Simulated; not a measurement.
# O8Co2Re2, LDA: a self-consistent calculation at fixed positions

Program: an electronic-structure code (development build), plane waves with its own PAW datasets. The cell is a known structure type with other elements put in, at an estimated volume. It was generated, and needn't be a real material.

## Input

Lengths are in Å, energies in eV and positions fractional. Keys for the starting density, mixing and convergence are left out.

```yaml
crystal:
  lattice:
    - [4.601875, 2.804504, 0.0]
    - [4.601875, -2.804504, 0.0]
    - [0.157683, 0.0, -4.538047]
  atoms:
    - { symbol: O, position: [0.1249, 0.1249, 0.218] }
    - { symbol: O, position: [0.8751, 0.8751, 0.782] }
    - { symbol: Co, position: [0.253, 0.253, 0.495] }
    - { symbol: Co, position: [0.747, 0.747, 0.505] }
    - { symbol: O, position: [0.3786, 0.918, 0.7067] }
    - { symbol: O, position: [0.082, 0.6214, 0.2933] }
    - { symbol: O, position: [0.6214, 0.082, 0.2933] }
    - { symbol: O, position: [0.918, 0.3786, 0.7067] }
    - { symbol: O, position: [0.4104, 0.4104, 0.755] }
    - { symbol: O, position: [0.5896, 0.5896, 0.245] }
    - { symbol: Re, position: [0.7737, 0.2263, 0.0] }
    - { symbol: Re, position: [0.2263, 0.7737, 0.0] }
kpoints:
  mp_grid: { grid: [4, 4, 4], shift: [0.5, 0.5, 0.0] }
magnetization:
  spin_polarized: false
scf:
  occupations: { method: fermi_dirac, width: 0.0183 }
  lower_state_search: "off"
hamiltonian:
  pseudopotentials: { kind: paw }
  xc: lda
basis:
  ecutwfc: 420
```

## Result

- Free energy: -35779.3853 eV per cell, -2981.6154 eV per atom (its zero depends on the PAW datasets)
- Energy extrapolated to zero smearing: -35779.3841 eV per cell
- Valence electrons: 112
- k-points at the start of the run: 22
- Spin: not polarised

Electrons near each atom are the smooth valence density's integral over a sphere (radii in Å: O 0.95, Co 1.39, Re 1.40). The spheres may overlap, only waves up to 11 Å⁻¹ are summed, and the values aren't ionic charges.

| Atom | Electrons |
|---|---|
| O 1 | 5.78 |
| O 2 | 5.78 |
| Co 3 | 18.20 |
| Co 4 | 18.20 |
| O 5 | 5.73 |
| O 6 | 5.73 |
| O 7 | 5.73 |
| O 8 | 5.73 |
| O 9 | 5.65 |
| O 10 | 5.65 |
| Re 11 | 14.47 |
| Re 12 | 14.47 |

Long-wave Fourier components of the smooth valence density, as its integral over the cell times exp(-iG·r), in electrons:

| h k l | d, Å | Re | Im |
|---|---|---|---|
| 0 1 0 | 4.789 | 2.93 | 0.00 |
| 1 0 0 | 4.789 | 2.93 | 0.00 |
| 1 1 0 | 4.599 | -8.46 | 0.00 |
| 0 0 1 | 4.538 | -10.2 | 0.00 |
| 0 1 1 | 3.324 | 3.42 | 0.00 |
| 1 0 1 | 3.324 | 3.42 | 0.00 |
| 1 1 1 | 3.288 | 44.7 | 0.00 |
| 0 1 -1 | 3.265 | 4.36 | 0.00 |
| 1 0 -1 | 3.265 | 4.36 | 0.00 |
| 1 1 -1 | 3.176 | 44.2 | 0.00 |
| 1 -1 0 | 2.804 | 10.4 | 0.00 |
| 1 2 0 | 2.690 | -3.19 | 0.00 |
| 2 1 0 | 2.690 | -3.19 | 0.00 |
| 0 2 0 | 2.394 | -26.2 | 0.00 |

This state isn't known to be the ground state.
